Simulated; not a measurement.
# Pd4B2, PBE: a self-consistent calculation at fixed positions

Program: an electronic-structure code (development build), plane waves with its own PAW datasets. The cell is strained, with displaced atoms. It was generated, and needn't be a real material.

## Input

Lengths are in Å, energies in eV and positions fractional. Keys for the starting density, mixing and convergence are left out.

```yaml
crystal:
  lattice:
    - [4.54268, -0.012342, -0.071054]
    - [-0.013487, 5.072495, -0.037835]
    - [-0.047093, -0.022947, 3.033429]
  atoms:
    - { symbol: Pd, position: [0.235425, 0.343784, 0.992743] }
    - { symbol: Pd, position: [0.75035, 0.668044, 0.983268] }
    - { symbol: Pd, position: [0.745599, 0.136804, 0.501898] }
    - { symbol: Pd, position: [0.251066, 0.841822, 0.560982] }
    - { symbol: B, position: [0.963406, 0.018522, 0.015327] }
    - { symbol: B, position: [0.522761, 0.474545, 0.493281] }
kpoints:
  mp_grid: { grid: [4, 4, 6], shift: [0.5, 0.5, 0.5] }
magnetization:
  spin_polarized: false
scf:
  occupations: { method: fermi_dirac }
  lower_state_search: "off"
hamiltonian:
  pseudopotentials: { kind: paw }
  xc: pbe
basis:
  ecutwfc: 420
```

## Result

- Free energy: -28203.6682 eV per cell, -4700.6114 eV per atom (its zero depends on the PAW datasets)
- Energy extrapolated to zero smearing: -28203.6409 eV per cell
- Valence electrons: 78
- k-points at the start of the run: 48
- Spin: not polarised

Electrons near each atom are the smooth valence density's integral over a sphere (radii in Å: Pd 1.40, B 1.15). The spheres may overlap, only waves up to 11 Å⁻¹ are summed, and the values aren't ionic charges.

| Atom | Electrons |
|---|---|
| Pd 1 | 17.68 |
| Pd 2 | 17.78 |
| Pd 3 | 18.02 |
| Pd 4 | 17.57 |
| B 5 | 3.74 |
| B 6 | 3.36 |

Long-wave Fourier components of the smooth valence density, as its integral over the cell times exp(-iG·r), in electrons:

| h k l | d, Å | Re | Im |
|---|---|---|---|
| 0 1 0 | 5.072 | 2.31 | 1.24 |
| 1 0 0 | 4.541 | 0.85 | 0.78 |
| 1 -1 0 | 3.393 | 3.42 | 2.93 |
| 1 1 0 | 3.374 | 0.94 | 1.55 |
| 0 0 1 | 3.032 | 0.79 | 6.11 |
| 0 1 -1 | 2.620 | -16.8 | -1.13 |
| 0 1 1 | 2.585 | -24.0 | 1.51 |
| 1 0 -1 | 2.559 | 0.15 | -0.59 |
| 0 2 0 | 2.536 | -12.5 | 0.02 |
| 1 0 1 | 2.486 | 6.03 | -0.64 |
| 1 1 -1 | 2.293 | -31.0 | -3.03 |
| 1 -1 -1 | 2.276 | 26.2 | 2.40 |
| 2 0 0 | 2.271 | -33.6 | -1.76 |
| 1 -1 1 | 2.246 | 29.7 | -1.25 |

This state isn't known to be the ground state.
